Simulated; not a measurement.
# Cu3Ca3P3, r2SCAN: a self-consistent calculation at fixed positions

Program: an electronic-structure code (development build), plane waves with its own PAW datasets. The cell is a known structure type with other elements put in, at an estimated volume. It was generated, and needn't be a real material.

## Input

Lengths are in Å, energies in eV and positions fractional. Keys for the starting density, mixing and convergence are left out.

```yaml
crystal:
  lattice:
    - [6.904104, 0.0, 0.0]
    - [-3.452052, 5.979132, 0.0]
    - [0.0, 0.0, 4.092244]
  atoms:
    - { symbol: Cu, position: [0.2492, 0.0, 0.0] }
    - { symbol: Cu, position: [0.7508, 0.7508, 0.0] }
    - { symbol: Cu, position: [0.0, 0.2492, 0.0] }
    - { symbol: Ca, position: [0.5854, 0.0, 0.5] }
    - { symbol: Ca, position: [0.4146, 0.4146, 0.5] }
    - { symbol: Ca, position: [0.0, 0.5854, 0.5] }
    - { symbol: P, position: [0.3333, 0.6667, 0.0] }
    - { symbol: P, position: [0.6667, 0.3333, 0.0] }
    - { symbol: P, position: [0.0, 0.0, 0.5] }
kpoints:
  mp_grid: { grid: [3, 3, 5], shift: [0.0, 0.0, 0.0] }
magnetization:
  spin_polarized: false
scf:
  occupations: { method: fermi_dirac }
  lower_state_search: "off"
hamiltonian:
  pseudopotentials: { kind: paw }
  xc: r2scan
basis:
  ecutwfc: 500
```

## Result

- Free energy: -27643.6032 eV per cell, -3071.5115 eV per atom (its zero depends on the PAW datasets)
- Energy extrapolated to zero smearing: -27643.5996 eV per cell
- Valence electrons: 102
- k-points at the start of the run: 12
- Spin: not polarised

Electrons near each atom are the smooth valence density's integral over a sphere (radii in Å: Cu 1.40, Ca 1.40, P 1.39). The spheres may overlap, only waves up to 11 Å⁻¹ are summed, and the values aren't ionic charges.

| Atom | Electrons |
|---|---|
| Cu 1 | 18.30 |
| Cu 2 | 18.30 |
| Cu 3 | 18.30 |
| Ca 4 | 8.54 |
| Ca 5 | 8.54 |
| Ca 6 | 8.54 |
| P 7 | 4.58 |
| P 8 | 4.58 |
| P 9 | 4.52 |

Long-wave Fourier components of the smooth valence density, as the integral over the cell of the density times exp(-iG·r), in electrons:

| h k l | d, Å | Re | Im |
|---|---|---|---|
| 0 1 0 | 5.979 | 11.8 | 0.00 |
| 1 0 0 | 5.979 | 11.8 | 0.00 |
| 1 -1 0 | 5.979 | 11.8 | 0.00 |
| 0 0 1 | 4.092 | 31.0 | 0.00 |
| 1 1 0 | 3.452 | -15.9 | -18.8 |
| 1 -2 0 | 3.452 | -15.9 | -18.8 |
| 2 -1 0 | 3.452 | -15.9 | 18.8 |
| 0 1 1 | 3.377 | 15.3 | 0.00 |
| 0 1 -1 | 3.377 | 15.3 | 0.00 |
| 1 0 1 | 3.377 | 15.3 | 0.00 |
| 1 0 -1 | 3.377 | 15.3 | 0.00 |
| 1 -1 1 | 3.377 | 15.3 | 0.00 |
| 1 -1 -1 | 3.377 | 15.3 | 0.00 |
| 0 2 0 | 2.990 | -3.76 | 0.00 |

This state isn't known to be the ground state.
